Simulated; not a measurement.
# Sn2ZnNa6, a composed functional: a self-consistent calculation at fixed positions

Program: an electronic-structure code (development build), plane waves with its own PAW datasets. The cell is a slab in vacuum. It was generated, and needn't be a real material.

## Input

Lengths are in Å, energies in eV and positions fractional. Keys for the starting density, mixing and convergence are left out.

```yaml
crystal:
  lattice:
    - [9.365977, 0.0, 0.0]
    - [0.702761, -5.71178, 0.0]
    - [0.0, 0.0, 21.27895557]
  atoms:
    - { symbol: Sn, position: [0.745547, 0.20381, 0.43776741] }
    - { symbol: Sn, position: [0.296889, 0.270115, 0.60054431] }
    - { symbol: Zn, position: [0.000545, 0.8875, 0.3994557] }
    - { symbol: Na, position: [0.70759, 0.698283, 0.50488004] }
    - { symbol: Na, position: [0.269008, 0.777719, 0.51696691] }
    - { symbol: Na, position: [0.111449, 0.364849, 0.47874738] }
    - { symbol: Na, position: [0.962149, 0.056022, 0.57685867] }
    - { symbol: Na, position: [0.438868, 0.240062, 0.44856064] }
    - { symbol: Na, position: [0.620452, 0.239935, 0.59832731] }
kpoints:
  mp_grid: { grid: [2, 3, 1], shift: [0.5, 0.0, 0.0] }
magnetization:
  spin_polarized: false
scf:
  occupations: { method: fermi_dirac }
  lower_state_search: "off"
hamiltonian:
  pseudopotentials: { kind: paw }
  xc: { exchange: r2scan, correlation: pbe }
efield:
  axis: 3
  dipole_correction: true
basis:
  ecutwfc: 500
```

## Result

- Free energy: -24329.6354 eV per cell, -2703.2928 eV per atom (its zero depends on the PAW datasets)
- Energy extrapolated to zero smearing: -24329.5353 eV per cell
- Valence electrons: 94
- k-points at the start of the run: 3
- Spin: not polarised

Electrons near each atom are the smooth valence density's integral over a sphere (radii in Å: Sn 1.40, Zn 1.40, Na 1.40). The spheres may overlap, only waves up to 11 Å⁻¹ are summed, and the values aren't ionic charges.

| Atom | Electrons |
|---|---|
| Sn 1 | 12.11 |
| Sn 2 | 12.08 |
| Zn 3 | 10.85 |
| Na 4 | 8.21 |
| Na 5 | 8.22 |
| Na 6 | 8.24 |
| Na 7 | 8.18 |
| Na 8 | 8.25 |
| Na 9 | 8.21 |

Long-wave Fourier components of the smooth valence density, as its integral over the cell times exp(-iG·r), in electrons:

| h k l | d, Å | Re | Im |
|---|---|---|---|
| 0 0 1 | 21.279 | -83.7 | 2.35 |
| 0 0 2 | 10.639 | 57.2 | -2.40 |
| 1 0 0 | 9.296 | 4.66 | -0.69 |
| 1 0 1 | 8.518 | 3.44 | -6.97 |
| 1 0 -1 | 8.518 | -11.0 | 7.38 |
| 0 0 3 | 7.093 | -24.7 | -0.67 |
| 1 0 2 | 7.000 | -10.1 | 11.1 |
| 1 0 -2 | 7.000 | 13.1 | -9.66 |
| 0 1 0 | 5.712 | 12.0 | -25.5 |
| 1 0 3 | 5.639 | 13.3 | -8.62 |
| 1 0 -3 | 5.639 | -10.6 | 6.95 |
| 0 1 1 | 5.516 | -1.29 | 18.8 |
| 0 1 -1 | 5.516 | -17.7 | 23.9 |
| 0 0 4 | 5.320 | -2.62 | 5.89 |

This state isn't known to be the ground state.
